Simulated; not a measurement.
# Ga6AuCs2, PBE: a self-consistent calculation at fixed positions

Program: an electronic-structure code (development build), plane waves with its own PAW datasets. The cell is a known structure type with other elements put in, then strained and with its atoms displaced. It was generated, and needn't be a real material.

## Input

Lengths are in Å, energies in eV and positions fractional. Keys for the starting density, mixing and convergence are left out.

```yaml
crystal:
  lattice:
    - [-0.009421, 4.940835, 4.902101]
    - [4.905887, 0.004491, 4.88819]
    - [4.904751, 4.925787, 0.005628]
  atoms:
    - { symbol: Ga, position: [0.795287, 0.20742, 0.203147] }
    - { symbol: Ga, position: [0.211798, 0.786245, 0.21333] }
    - { symbol: Ga, position: [0.210299, 0.786238, 0.792869] }
    - { symbol: Ga, position: [0.794503, 0.213739, 0.787668] }
    - { symbol: Ga, position: [0.204575, 0.223378, 0.787631] }
    - { symbol: Ga, position: [0.796884, 0.785754, 0.209699] }
    - { symbol: Au, position: [0.007274, 0.003956, 0.991197] }
    - { symbol: Cs, position: [0.244019, 0.249066, 0.242005] }
    - { symbol: Cs, position: [0.753497, 0.749097, 0.734238] }
kpoints:
  mp_grid: { grid: [3, 3, 3], shift: [0.0, 0.5, 0.5] }
magnetization:
  spin_polarized: false
scf:
  occupations: { method: gaussian, width: 0.019 }
  lower_state_search: "off"
hamiltonian:
  pseudopotentials: { kind: paw }
  xc: pbe
basis:
  ecutwfc: 420
```

## Result

- Free energy: -47172.8046 eV per cell, -5241.4227 eV per atom (its zero depends on the PAW datasets)
- Energy extrapolated to zero smearing: -47172.8032 eV per cell
- Valence electrons: 115
- k-points at the start of the run: 14
- Spin: not polarised

Electrons near each atom are the smooth valence density's integral over a sphere (radii in Å: Ga 1.40, Au 1.40, Cs 1.40). The spheres may overlap, only waves up to 11 Å⁻¹ are summed, and the values aren't ionic charges.

| Atom | Electrons |
|---|---|
| Ga 1 | 12.58 |
| Ga 2 | 12.39 |
| Ga 3 | 12.55 |
| Ga 4 | 12.54 |
| Ga 5 | 12.58 |
| Ga 6 | 12.41 |
| Au 7 | 19.95 |
| Cs 8 | 6.72 |
| Cs 9 | 6.72 |

Long-wave Fourier components of the smooth valence density, as its integral over the cell times exp(-iG·r), in electrons:

| h k l | d, Å | Re | Im |
|---|---|---|---|
| 1 0 0 | 5.686 | 35.0 | -0.99 |
| 1 1 1 | 5.671 | 33.5 | -0.45 |
| 0 1 0 | 5.664 | 31.4 | -0.42 |
| 0 0 1 | 5.662 | 33.0 | 0.97 |
| 1 0 1 | 4.931 | 29.1 | -0.40 |
| 0 1 1 | 4.910 | 29.5 | -1.60 |
| 1 1 0 | 4.892 | 28.9 | -0.98 |
| 1 -1 0 | 3.483 | 6.10 | 1.20 |
| 2 1 1 | 3.480 | 6.65 | 1.09 |
| 1 1 2 | 3.476 | 6.45 | 1.43 |
| 1 0 -1 | 3.469 | 6.83 | -1.46 |
| 0 1 -1 | 3.466 | 5.15 | -0.82 |
| 1 2 1 | 3.463 | 5.61 | 0.09 |
| 2 0 1 | 2.976 | 9.59 | 0.01 |

This state isn't known to be the ground state.
